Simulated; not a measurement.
# Si2Sn, PBE: a self-consistent calculation at fixed positions

Program: an electronic-structure code (development build), plane waves with its own PAW datasets. The cell is a known structure type with other elements put in, at an estimated volume. It was generated, and needn't be a real material.

## Input

Lengths are in Å, energies in eV and positions fractional. Keys for the starting density, mixing and convergence are left out.

```yaml
crystal:
  lattice:
    - [3.801104, 0.0, 0.0]
    - [-1.900552, 3.291853, 0.0]
    - [0.0, 0.0, 4.013492]
  atoms:
    - { symbol: Si, position: [0.3333, 0.6667, 0.5] }
    - { symbol: Si, position: [0.6666, 0.3333, 0.5] }
    - { symbol: Sn, position: [0.0, 0.0, 0.0] }
kpoints:
  mp_grid: { grid: [6, 6, 5], shift: [0.0, 0.0, 0.5] }
magnetization:
  spin_polarized: false
scf:
  occupations: { method: fermi_dirac }
  lower_state_search: "off"
hamiltonian:
  pseudopotentials: { kind: paw }
  xc: pbe
basis:
  ecutwfc: 420
```

## Result

- Free energy: -7293.7634 eV per cell, -2431.2545 eV per atom (its zero depends on the PAW datasets)
- Energy extrapolated to zero smearing: -7293.7386 eV per cell
- Valence electrons: 22
- k-points at the start of the run: 39
- Spin: not polarised

Electrons near each atom are the smooth valence density's integral over a sphere (radii in Å: Si 1.40, Sn 1.40). The spheres may overlap, only waves up to 11 Å⁻¹ are summed, and the values aren't ionic charges.

| Atom | Electrons |
|---|---|
| Si 1 | 3.94 |
| Si 2 | 3.94 |
| Sn 3 | 12.29 |

Long-wave Fourier components of the smooth valence density, as its integral over the cell times exp(-iG·r), in electrons:

| h k l | d, Å | Re | Im |
|---|---|---|---|
| 0 0 1 | 4.013 | 6.04 | 0.00 |
| 0 1 0 | 3.292 | 7.38 | 0.00 |
| 1 0 0 | 3.292 | 7.38 | 0.00 |
| 1 -1 0 | 3.292 | 7.38 | 0.00 |
| 0 1 1 | 2.545 | 7.56 | 0.00 |
| 0 1 -1 | 2.545 | 7.56 | 0.00 |
| 1 0 1 | 2.545 | 7.56 | 0.00 |
| 1 0 -1 | 2.545 | 7.56 | 0.00 |
| 1 -1 1 | 2.545 | 7.56 | 0.00 |
| 1 -1 -1 | 2.545 | 7.56 | 0.00 |
| 0 0 2 | 2.007 | 5.45 | 0.00 |
| 1 1 0 | 1.901 | 4.63 | 0.00 |
| 1 -2 0 | 1.901 | 4.63 | 0.00 |
| 2 -1 0 | 1.901 | 4.63 | 0.00 |

This state isn't known to be the ground state.
